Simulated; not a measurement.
# Ge2Ba2P4O16, r2SCAN: a self-consistent calculation at fixed positions

Program: an electronic-structure code (development build), plane waves with its own PAW datasets. The cell is a slab in vacuum. It was generated, and needn't be a real material.

## Input

Lengths are in Å, energies in eV and positions fractional. Keys for the starting density, mixing and convergence are left out.

```yaml
crystal:
  lattice:
    - [7.728296, 0.0, 0.0]
    - [0.639825, 7.45851, 0.0]
    - [0.0, 0.0, 14.67886]
  atoms:
    - { symbol: Ge, position: [0.130439, 0.001638, 0.042409] }
    - { symbol: Ge, position: [0.627245, 0.99633, 0.206054] }
    - { symbol: Ba, position: [0.121109, 0.496297, 0.040585] }
    - { symbol: Ba, position: [0.623172, 0.504811, 0.208389] }
    - { symbol: P, position: [0.492066, 0.805352, 0.042019] }
    - { symbol: P, position: [0.994935, 0.803195, 0.206808] }
    - { symbol: P, position: [0.754987, 0.196264, 0.044339] }
    - { symbol: P, position: [0.254641, 0.195467, 0.210617] }
    - { symbol: O, position: [0.35562, 0.947575, 0.038597] }
    - { symbol: O, position: [0.863349, 0.950959, 0.208066] }
    - { symbol: O, position: [0.891263, 0.046078, 0.042389] }
    - { symbol: O, position: [0.39322, 0.051274, 0.211448] }
    - { symbol: O, position: [0.436421, 0.616938, 0.041275] }
    - { symbol: O, position: [0.940109, 0.617096, 0.208622] }
    - { symbol: O, position: [0.812335, 0.379225, 0.040328] }
    - { symbol: O, position: [0.304004, 0.385351, 0.209938] }
    - { symbol: O, position: [0.603531, 0.820921, 0.125463] }
    - { symbol: O, position: [0.100122, 0.82758, 0.294298] }
    - { symbol: O, position: [0.649582, 0.173134, 0.129001] }
    - { symbol: O, position: [0.141648, 0.178085, 0.290558] }
    - { symbol: O, position: [0.148073, 0.173323, 0.125021] }
    - { symbol: O, position: [0.641335, 0.171117, 0.292803] }
    - { symbol: O, position: [0.105323, 0.81708, 0.12688] }
    - { symbol: O, position: [0.604304, 0.82593, 0.293291] }
kpoints:
  mp_grid: { grid: [3, 3, 1], shift: [0.0, 0.5, 0.0] }
magnetization:
  spin_polarized: false
scf:
  occupations: { method: fermi_dirac }
  lower_state_search: "off"
hamiltonian:
  pseudopotentials: { kind: paw }
  xc: r2scan
basis:
  ecutwfc: 500
```

## Result

- Free energy: -32665.6260 eV per cell, -1361.0677 eV per atom (its zero depends on the PAW datasets)
- Energy extrapolated to zero smearing: -32665.3473 eV per cell
- Valence electrons: 164
- k-points at the start of the run: 5
- Spin: not polarised

Electrons near each atom are the smooth valence density's integral over a sphere (radii in Å: Ge 1.40, Ba 1.40, P 1.39, O 0.95). The spheres may overlap, only waves up to 11 Å⁻¹ are summed, and the values aren't ionic charges.

| Atom | Electrons |
|---|---|
| Ge 1 | 14.41 |
| Ge 2 | 15.46 |
| Ba 3 | 7.33 |
| Ba 4 | 7.36 |
| P 5 | 9.18 |
| P 6 | 11.07 |
| P 7 | 9.14 |
| P 8 | 10.90 |
| O 9 | 6.13 |
| O 10 | 6.12 |
| O 11 | 6.03 |
| O 12 | 6.10 |
| O 13 | 5.89 |
| O 14 | 5.92 |
| O 15 | 5.93 |
| O 16 | 5.90 |
| O 17 | 6.05 |
| O 18 | 5.71 |
| O 19 | 6.06 |
| O 20 | 5.81 |
| O 21 | 6.07 |
| O 22 | 5.49 |
| O 23 | 6.09 |
| O 24 | 5.51 |

Long-wave Fourier components of the smooth valence density, as its integral over the cell times exp(-iG·r), in electrons:

| h k l | d, Å | Re | Im |
|---|---|---|---|
| 0 0 1 | 14.679 | 78.7 | -109 |
| 1 0 0 | 7.700 | 0.48 | -0.40 |
| 0 1 0 | 7.458 | 40.9 | 0.55 |
| 0 0 2 | 7.339 | -20.3 | -62.6 |
| 1 0 1 | 6.819 | 11.4 | -0.82 |
| 1 0 -1 | 6.819 | 0.17 | -11.1 |
| 0 1 1 | 6.649 | 16.8 | -29.1 |
| 0 1 -1 | 6.649 | 16.0 | 29.5 |
| 1 1 0 | 5.602 | -0.63 | -0.52 |
| 1 0 2 | 5.313 | 12.9 | -13.8 |
| 1 0 -2 | 5.313 | 12.4 | -13.0 |
| 1 1 1 | 5.234 | 22.8 | -0.26 |
| 1 1 -1 | 5.234 | -0.34 | -23.9 |
| 0 1 2 | 5.231 | -8.21 | -14.2 |

This state isn't known to be the ground state.
